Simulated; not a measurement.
# SLu, a composed functional: a self-consistent calculation at fixed positions

Program: an electronic-structure code (development build), plane waves with its own PAW datasets. The cell is a crystal's, with a point defect. It was generated, and needn't be a real material.

## Input

Lengths are in Å, energies in eV and positions fractional. Keys for the starting density, mixing and convergence are left out.

```yaml
crystal:
  lattice:
    - [0.070063, 2.668043, 2.595191]
    - [2.672695, 0.019481, 2.645773]
    - [2.65469, 2.70062, 0.037487]
  atoms:
    - { symbol: S, position: [0.508832, 0.464708, 0.503131] }
    - { symbol: Lu, position: [0.98449, 0.986886, 0.022524] }
kpoints:
  mp_grid: { grid: [6, 6, 6], shift: [0.5, 0.5, 0.0] }
magnetization:
  spin_polarized: false
scf:
  occupations: { method: cold, width: 0.104 }
  lower_state_search: "off"
hamiltonian:
  pseudopotentials: { kind: paw }
  xc: { exchange: { b88: 0.76, rpw86: 0.24 }, correlation: pbesol }
basis:
  ecutwfc: 420
```

## Result

- Free energy: -15703.8556 eV per cell, -7851.9278 eV per atom (its zero depends on the PAW datasets)
- Energy extrapolated to zero smearing: -15703.8562 eV per cell
- Valence electrons: 31
- k-points at the start of the run: 108
- Spin: not polarised

Electrons near each atom are the smooth valence density's integral over a sphere (radii in Å: S 1.32, Lu 1.40). The spheres may overlap, only waves up to 11 Å⁻¹ are summed, and the values aren't ionic charges.

| Atom | Electrons |
|---|---|
| S 1 | 5.69 |
| Lu 2 | 23.15 |

Long-wave Fourier components of the smooth valence density, as the integral over the cell of the density times exp(-iG·r), in electrons:

| h k l | d, Å | Re | Im |
|---|---|---|---|
| 1 1 1 | 3.091 | 14.7 | 0.25 |
| 0 1 0 | 3.062 | 14.7 | 0.81 |
| 0 0 1 | 3.031 | 14.4 | -2.40 |
| 1 0 0 | 2.983 | 14.4 | 1.83 |
| 1 0 1 | 2.674 | 18.1 | -0.87 |
| 0 1 1 | 2.627 | 17.8 | -0.53 |
| 1 1 0 | 2.601 | 17.4 | 3.13 |
| 1 1 2 | 1.893 | 12.4 | -1.12 |
| 1 2 1 | 1.880 | 12.2 | 1.64 |
| 0 1 -1 | 1.869 | 11.9 | 2.73 |
| 2 1 1 | 1.859 | 12.0 | 1.62 |
| 1 -1 0 | 1.856 | 12.1 | 0.01 |
| 1 0 -1 | 1.818 | 11.4 | 2.63 |
| 2 1 2 | 1.617 | 9.54 | -0.07 |

This state isn't known to be the ground state.
